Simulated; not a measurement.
# EuRb3H4, PBE: a self-consistent calculation at fixed positions

Program: an electronic-structure code (development build), plane waves with its own PAW datasets. The cell is a crystal's, with a point defect. It was generated, and needn't be a real material.

## Input

Lengths are in Å, energies in eV and positions fractional. Keys for the starting density, mixing and convergence are left out.

```yaml
crystal:
  lattice:
    - [-6.071856, -0.140169, 0.200017]
    - [-0.200017, 0.038099, 5.95939]
    - [3.076088, 6.192244, 2.917786]
  atoms:
    - { symbol: Eu, position: [0.001473, 0.991295, 0.006746] }
    - { symbol: Rb, position: [0.503731, 0.503223, 0.001948] }
    - { symbol: Rb, position: [0.754415, 0.742416, 0.505613] }
    - { symbol: Rb, position: [0.255695, 0.246166, 0.506486] }
    - { symbol: H, position: [0.742876, 0.255826, 0.497147] }
    - { symbol: H, position: [0.251098, 0.750915, 0.500648] }
    - { symbol: H, position: [0.998711, 0.5019, 0.988098] }
    - { symbol: H, position: [0.489075, 0.01732, 0.989227] }
kpoints:
  mp_grid: { grid: [4, 4, 3], shift: [0.5, 0.0, 0.0] }
magnetization:
  spin_polarized: false
scf:
  occupations: { method: fermi_dirac }
  lower_state_search: "off"
hamiltonian:
  pseudopotentials: { kind: paw }
  xc: pbe
basis:
  ecutwfc: 420
```

## Result

- Free energy: -18624.9777 eV per cell, -2328.1222 eV per atom (its zero depends on the PAW datasets)
- Energy extrapolated to zero smearing: -18624.4553 eV per cell
- Valence electrons: 48
- k-points at the start of the run: 24
- Spin: not polarised

Electrons near each atom are the smooth valence density's integral over a sphere (radii in Å: Eu 1.40, Rb 1.40, H 0.66). The spheres may overlap, only waves up to 11 Å⁻¹ are summed, and the values aren't ionic charges.

| Atom | Electrons |
|---|---|
| Eu 1 | 14.69 |
| Rb 2 | 7.46 |
| Rb 3 | 7.46 |
| Rb 4 | 7.46 |
| H 5 | 0.58 |
| H 6 | 0.58 |
| H 7 | 0.57 |
| H 8 | 0.57 |

Long-wave Fourier components of the smooth valence density, as its integral over the cell times exp(-iG·r), in electrons:

| h k l | d, Å | Re | Im |
|---|---|---|---|
| 0 0 1 | 6.098 | 7.07 | -0.01 |
| 1 0 -1 | 5.528 | 7.00 | 0.46 |
| 0 1 1 | 5.379 | 7.13 | 0.28 |
| 1 0 0 | 5.327 | 6.77 | -0.03 |
| 0 1 0 | 5.316 | 6.68 | 0.77 |
| 1 1 0 | 4.394 | 6.57 | 0.30 |
| 1 -1 -1 | 4.109 | 6.37 | 0.14 |
| 1 1 -1 | 3.604 | 22.7 | 1.43 |
| 1 1 1 | 3.527 | 22.3 | -0.68 |
| 1 -1 -2 | 3.476 | 22.0 | 0.44 |
| 1 0 -2 | 3.451 | 5.91 | 0.75 |
| 0 1 2 | 3.380 | 5.74 | -0.20 |
| 1 -1 0 | 3.343 | 21.3 | -1.57 |
| 0 1 -1 | 3.333 | 5.91 | 1.00 |

This state isn't known to be the ground state.
